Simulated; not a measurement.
# Ag2Pb4, BLYP: a self-consistent calculation at fixed positions

Program: an electronic-structure code (development build), plane waves with its own PAW datasets. The cell is a known structure type with other elements put in, then strained and with its atoms displaced. It was generated, and needn't be a real material.

## Input

Lengths are in Å, energies in eV and positions fractional. Keys for the starting density, mixing and convergence are left out.

```yaml
crystal:
  lattice:
    - [-0.046181, 5.843539, 0.009376]
    - [7.343487, -2.978723, 0.007396]
    - [3.158421, -0.035347, -6.694342]
  atoms:
    - { symbol: Ag, position: [0.848301, 0.679695, 0.610082] }
    - { symbol: Ag, position: [0.196225, 0.366275, 0.344493] }
    - { symbol: Pb, position: [0.145115, 0.329802, 0.899128] }
    - { symbol: Pb, position: [0.858837, 0.641639, 0.192433] }
    - { symbol: Pb, position: [0.503709, 0.032699, 0.746527] }
    - { symbol: Pb, position: [0.484904, 0.953294, 0.283069] }
kpoints:
  mp_grid: { grid: [4, 3, 3], shift: [0.5, 0.0, 0.0] }
magnetization:
  spin_polarized: false
scf:
  occupations: { method: fermi_dirac }
  lower_state_search: "off"
hamiltonian:
  pseudopotentials: { kind: paw }
  xc: blyp
basis:
  ecutwfc: 420
```

## Result

- Free energy: -62947.2764 eV per cell, -10491.2127 eV per atom (its zero depends on the PAW datasets)
- Energy extrapolated to zero smearing: -62947.2135 eV per cell
- Valence electrons: 94
- k-points at the start of the run: 18
- Spin: not polarised

Electrons near each atom are the smooth valence density's integral over a sphere (radii in Å: Ag 1.40, Pb 1.40). The spheres may overlap, only waves up to 11 Å⁻¹ are summed, and the values aren't ionic charges.

| Atom | Electrons |
|---|---|
| Ag 1 | 17.82 |
| Ag 2 | 17.82 |
| Pb 3 | 11.80 |
| Pb 4 | 11.83 |
| Pb 5 | 11.81 |
| Pb 6 | 11.83 |

Long-wave Fourier components of the smooth valence density, as its integral over the cell times exp(-iG·r), in electrons:

| h k l | d, Å | Re | Im |
|---|---|---|---|
| 0 0 1 | 6.699 | -11.9 | -7.23 |
| 0 1 0 | 6.625 | -9.07 | 2.59 |
| 0 1 1 | 6.213 | 2.23 | -1.65 |
| 1 -1 0 | 5.372 | 0.92 | -0.44 |
| 1 0 0 | 5.321 | 6.72 | -3.08 |
| 1 -1 -1 | 4.603 | -13.0 | 7.69 |
| 1 0 1 | 4.556 | -9.75 | -6.21 |
| 0 1 -1 | 3.946 | 4.08 | -16.2 |
| 1 -1 1 | 3.873 | 5.06 | 4.88 |
| 1 0 -1 | 3.863 | 8.62 | -3.69 |
| 1 -2 -1 | 3.703 | 0.96 | -1.53 |
| 0 1 2 | 3.686 | 22.6 | -1.73 |
| 0 2 1 | 3.649 | 16.3 | -2.10 |
| 1 1 1 | 3.645 | 8.45 | -0.95 |

This state isn't known to be the ground state.
